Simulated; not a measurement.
# FeZn7F16, LDA +U: a self-consistent calculation at fixed positions

Program: an electronic-structure code (development build), plane waves with its own PAW datasets. The cell is a crystal's, with a point defect. It was generated, and needn't be a real material.

## Input

Lengths are in Å, energies in eV and positions fractional. Keys for the starting density, mixing and convergence are left out.

```yaml
crystal:
  lattice:
    - [4.75545286, 4.75545286, 0.0]
    - [-4.75545286, 4.75545286, 0.0]
    - [0.0, 0.0, 6.27719777]
  atoms:
    - { symbol: Fe, position: [0.0, 0.0, 0.0], spin: 5.0 }
    - { symbol: Zn, position: [0.0, 0.0, 0.5] }
    - { symbol: Zn, position: [0.5, 0.5, 0.0] }
    - { symbol: Zn, position: [0.5, 0.5, 0.5] }
    - { symbol: Zn, position: [0.5, 0.0, 0.25] }
    - { symbol: Zn, position: [0.5, 0.0, 0.75] }
    - { symbol: Zn, position: [0.0, 0.5, 0.25] }
    - { symbol: Zn, position: [0.0, 0.5, 0.75] }
    - { symbol: F, position: [0.304, 0.0, 0.0] }
    - { symbol: F, position: [0.304, 0.0, 0.5] }
    - { symbol: F, position: [0.804, 0.5, 0.0] }
    - { symbol: F, position: [0.804, 0.5, 0.5] }
    - { symbol: F, position: [0.696, 0.0, 0.0] }
    - { symbol: F, position: [0.696, 0.0, 0.5] }
    - { symbol: F, position: [0.196, 0.5, 0.0] }
    - { symbol: F, position: [0.196, 0.5, 0.5] }
    - { symbol: F, position: [0.5, 0.696, 0.25] }
    - { symbol: F, position: [0.5, 0.696, 0.75] }
    - { symbol: F, position: [0.0, 0.196, 0.25] }
    - { symbol: F, position: [0.0, 0.196, 0.75] }
    - { symbol: F, position: [0.5, 0.304, 0.25] }
    - { symbol: F, position: [0.5, 0.304, 0.75] }
    - { symbol: F, position: [0.0, 0.804, 0.25] }
    - { symbol: F, position: [0.0, 0.804, 0.75] }
kpoints:
  mp_grid: { grid: [3, 3, 3], shift: [0.5, 0.5, 0.5] }
magnetization:
  spin_polarized: true
scf:
  occupations: { method: fermi_dirac }
hamiltonian:
  pseudopotentials: { kind: paw }
  xc: lda
  hubbard:
    projectors: all-electron-ortho-atomic
    sites: [{ species: Fe, l: d, u_eff: 5.29 }]
basis:
  ecutwfc: 420
total_charge: 1
```

## Result

- Free energy: -39856.2653 eV per cell, -1660.6777 eV per atom (its zero depends on the PAW datasets)
- Energy extrapolated to zero smearing: -39856.2643 eV per cell
- Valence electrons: 211
- k-points at the start of the run: 8
- Spin: collinear

Electrons near each atom are the smooth valence density's integral over a sphere (radii in Å: Fe 1.40, Zn 1.40, F 0.96). The spheres may overlap, only waves up to 11 Å⁻¹ are summed, and the values aren't ionic charges. The spin moments are the program's own, from other spheres that don't overlap.

| Atom | Electrons | Spin moment, μB |
|---|---|---|
| Fe 1 | 15.15 | 4.10 |
| Zn 2 | 11.51 | 0.00 |
| Zn 3 | 11.52 | 0.00 |
| Zn 4 | 11.51 | 0.00 |
| Zn 5 | 11.50 | 0.01 |
| Zn 6 | 11.50 | 0.01 |
| Zn 7 | 11.50 | 0.01 |
| Zn 8 | 11.50 | 0.01 |
| F 9 | 6.69 | 0.08 |
| F 10 | 6.69 | 0.00 |
| F 11 | 6.70 | 0.00 |
| F 12 | 6.69 | 0.01 |
| F 13 | 6.69 | 0.08 |
| F 14 | 6.69 | 0.00 |
| F 15 | 6.70 | 0.00 |
| F 16 | 6.69 | 0.01 |
| F 17 | 6.69 | 0.00 |
| F 18 | 6.69 | 0.00 |
| F 19 | 6.69 | 0.08 |
| F 20 | 6.69 | 0.08 |
| F 21 | 6.69 | 0.00 |
| F 22 | 6.69 | 0.00 |
| F 23 | 6.69 | 0.08 |
| F 24 | 6.69 | 0.08 |

Eigenvalues of the Hubbard occupation matrices (spin up; spin down):

- Fe 1 3d: 0.99 0.99 1.00 1.00 1.00; 0.06 0.07 0.08 0.21 0.21

Long-wave Fourier components of the smooth valence density, as its integral over the cell times exp(-iG·r), in electrons:

| h k l | d, Å | Re | Im |
|---|---|---|---|
| 0 1 0 | 6.725 | 3.37 | 0.00 |
| 1 0 0 | 6.725 | 3.37 | 0.00 |
| 0 0 1 | 6.277 | 3.40 | 0.00 |
| 1 1 0 | 4.755 | 3.23 | 0.00 |
| 1 -1 0 | 4.755 | 3.23 | 0.00 |
| 0 1 1 | 4.589 | 3.11 | 0.00 |
| 0 1 -1 | 4.589 | 3.11 | 0.00 |
| 1 0 1 | 4.589 | 3.23 | 0.00 |
| 1 0 -1 | 4.589 | 3.23 | 0.00 |
| 1 1 1 | 3.791 | 3.00 | 0.00 |
| 1 1 -1 | 3.791 | 3.00 | 0.00 |
| 1 -1 1 | 3.791 | 3.00 | 0.00 |
| 1 -1 -1 | 3.791 | 3.00 | 0.00 |
| 0 2 0 | 3.363 | 83.4 | 0.00 |

This state isn't known to be the ground state.
